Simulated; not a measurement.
# Ba3Tm4O9, r2SCAN: a self-consistent calculation at fixed positions

Program: an electronic-structure code (development build), plane waves with its own PAW datasets. The cell is strained, with displaced atoms. It was generated, and needn't be a real material.

## Input

Lengths are in Å, energies in eV and positions fractional. Keys for the starting density, mixing and convergence are left out.

```yaml
crystal:
  lattice:
    - [2.965917, 5.202557, -0.004669]
    - [-3.071086, 5.263276, 0.013802]
    - [0.009681, -3.481366, 8.259758]
  atoms:
    - { symbol: Ba, position: [0.001231, 0.002848, 0.005225] }
    - { symbol: Ba, position: [0.174047, 0.143726, 0.498447] }
    - { symbol: Ba, position: [0.568214, 0.570887, 0.721431] }
    - { symbol: Tm, position: [0.415801, 0.427882, 0.266132] }
    - { symbol: Tm, position: [0.860813, 0.845141, 0.583161] }
    - { symbol: Tm, position: [0.73234, 0.736716, 0.211406] }
    - { symbol: Tm, position: [0.283803, 0.299024, 0.906049] }
    - { symbol: O, position: [0.147417, 0.024925, 0.751235] }
    - { symbol: O, position: [0.57717, 0.132559, 0.739268] }
    - { symbol: O, position: [0.036151, 0.575943, 0.746824] }
    - { symbol: O, position: [0.124263, 0.569348, 0.397237] }
    - { symbol: O, position: [0.701198, 0.123025, 0.417078] }
    - { symbol: O, position: [0.584629, 0.720974, 0.423093] }
    - { symbol: O, position: [0.044672, 0.423093, 0.075015] }
    - { symbol: O, position: [0.624398, 0.038197, 0.08168] }
    - { symbol: O, position: [0.446054, 0.609999, 0.093762] }
kpoints:
  mp_grid: { grid: [4, 4, 2], shift: [0.0, 0.5, 0.0] }
magnetization:
  spin_polarized: false
scf:
  occupations: { method: fermi_dirac }
  lower_state_search: standard
hamiltonian:
  pseudopotentials: { kind: paw }
  xc: r2scan
basis:
  ecutwfc: 500
```

## Result

- Free energy: -74724.4957 eV per cell, -4670.2810 eV per atom (its zero depends on the PAW datasets)
- Energy extrapolated to zero smearing: -74723.8639 eV per cell
- Valence electrons: 176
- k-points at the start of the run: 16
- Spin: not polarised

Electrons near each atom are the smooth valence density's integral over a sphere (radii in Å: Ba 1.40, Tm 1.40, O 0.95). The spheres may overlap, only waves up to 11 Å⁻¹ are summed, and the values aren't ionic charges.

| Atom | Electrons |
|---|---|
| Ba 1 | 7.46 |
| Ba 2 | 7.41 |
| Ba 3 | 7.38 |
| Tm 4 | 21.08 |
| Tm 5 | 21.20 |
| Tm 6 | 21.11 |
| Tm 7 | 21.18 |
| O 8 | 5.72 |
| O 9 | 5.69 |
| O 10 | 5.72 |
| O 11 | 5.72 |
| O 12 | 5.68 |
| O 13 | 5.74 |
| O 14 | 5.75 |
| O 15 | 5.70 |
| O 16 | 5.74 |

Long-wave Fourier components of the smooth valence density, as the integral over the cell of the density times exp(-iG·r), in electrons:

| h k l | d, Å | Re | Im |
|---|---|---|---|
| 0 0 1 | 8.263 | 0.49 | -11.9 |
| 0 1 0 | 5.166 | -10.9 | 7.13 |
| 1 1 -1 | 5.118 | -10.9 | -5.30 |
| 1 0 0 | 5.069 | -9.56 | 3.98 |
| 0 1 -1 | 4.843 | -25.8 | -45.8 |
| 1 1 0 | 4.823 | -29.9 | 40.5 |
| 1 0 -1 | 4.790 | -23.0 | -45.1 |
| 0 0 2 | 4.131 | -12.8 | -6.42 |
| 0 1 1 | 4.029 | 2.90 | 0.36 |
| 1 1 -2 | 3.994 | -0.81 | -2.26 |
| 1 0 1 | 3.967 | 5.17 | 2.25 |
| 1 1 1 | 3.602 | -7.63 | -9.44 |
| 0 1 -2 | 3.601 | -9.02 | 4.20 |
| 1 0 -2 | 3.591 | -10.9 | 5.04 |

This state isn't known to be the ground state. Spin polarisation was switched off, and a magnetic state may lie much lower.
